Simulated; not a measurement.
# Bi2Cl8Hg3S2, a composed functional: a self-consistent calculation at fixed positions

Program: an electronic-structure code (development build), plane waves with its own PAW datasets. The cell is a crystal's, with a point defect. It was generated, and needn't be a real material.

## Input

Lengths are in Å, energies in eV and positions fractional. Keys for the starting density, mixing and convergence are left out.

```yaml
crystal:
  lattice:
    - [0.231224, 7.183702, 0.105136]
    - [6.095342, -3.389266, 0.086416]
    - [3.808904, 0.012169, -8.052801]
  atoms:
    - { symbol: Bi, position: [0.129976, 0.282531, 0.54744] }
    - { symbol: Cl, position: [0.869155, 0.746875, 0.446947] }
    - { symbol: Hg, position: [0.524607, 0.517658, 0.999806] }
    - { symbol: Hg, position: [0.990552, 0.463291, 0.0095] }
    - { symbol: Hg, position: [0.503366, 0.998183, 0.030656] }
    - { symbol: Cl, position: [0.769398, 0.016792, 0.489927] }
    - { symbol: Cl, position: [0.244542, 0.015252, 0.501713] }
    - { symbol: Bi, position: [0.470792, 0.384693, 0.7115] }
    - { symbol: Cl, position: [0.070321, 0.591532, 0.283483] }
    - { symbol: Cl, position: [0.563178, 0.620796, 0.271974] }
    - { symbol: Cl, position: [0.927446, 0.368188, 0.721628] }
    - { symbol: Cl, position: [0.942409, 0.881858, 0.86847] }
    - { symbol: Cl, position: [0.042287, 0.095087, 0.157319] }
    - { symbol: S, position: [0.652702, 0.251904, 0.124696] }
    - { symbol: S, position: [0.370759, 0.756355, 0.882813] }
kpoints:
  mp_grid: { grid: [3, 3, 3], shift: [0.5, 0.0, 0.0] }
magnetization:
  spin_polarized: false
scf:
  occupations: { method: fermi_dirac }
  lower_state_search: "off"
hamiltonian:
  pseudopotentials: { kind: paw }
  xc: { exchange: { rpbe: 0.58, pbe: 0.42 }, correlation: lda }
basis:
  ecutwfc: 420
```

## Result

- Free energy: -77395.7491 eV per cell, -5159.7166 eV per atom (its zero depends on the PAW datasets)
- Energy extrapolated to zero smearing: -77395.5980 eV per cell
- Valence electrons: 158
- k-points at the start of the run: 14
- Spin: not polarised

Electrons near each atom are the smooth valence density's integral over a sphere (radii in Å: Bi 1.40, Cl 1.28, Hg 1.40, S 1.32). The spheres may overlap, only waves up to 11 Å⁻¹ are summed, and the values aren't ionic charges.

| Atom | Electrons |
|---|---|
| Bi 1 | 12.76 |
| Cl 2 | 6.09 |
| Hg 3 | 18.72 |
| Hg 4 | 18.78 |
| Hg 5 | 18.91 |
| Cl 6 | 6.20 |
| Cl 7 | 6.23 |
| Bi 8 | 12.70 |
| Cl 9 | 6.20 |
| Cl 10 | 6.21 |
| Cl 11 | 6.29 |
| Cl 12 | 6.24 |
| Cl 13 | 6.22 |
| S 14 | 5.98 |
| S 15 | 5.46 |

Long-wave Fourier components of the smooth valence density, as its integral over the cell times exp(-iG·r), in electrons:

| h k l | d, Å | Re | Im |
|---|---|---|---|
| 0 0 1 | 8.134 | 32.7 | 2.68 |
| 1 0 0 | 6.261 | -5.62 | 0.51 |
| 0 1 1 | 5.915 | -4.04 | 0.06 |
| 1 -1 0 | 5.875 | 3.09 | 5.91 |
| 0 1 0 | 5.663 | -20.3 | -13.4 |
| 1 0 1 | 5.530 | -18.8 | 5.72 |
| 1 -1 -1 | 5.398 | -27.9 | -11.2 |
| 1 0 -1 | 4.538 | -28.2 | 12.0 |
| 1 -1 1 | 4.309 | -23.5 | 6.90 |
| 0 1 2 | 4.217 | -21.8 | -2.63 |
| 0 0 2 | 4.067 | 41.3 | -12.4 |
| 0 1 -1 | 3.953 | -23.7 | 12.6 |
| 1 -1 -2 | 3.783 | -14.0 | 4.26 |
| 1 0 2 | 3.776 | -6.01 | 5.09 |

This state isn't known to be the ground state.
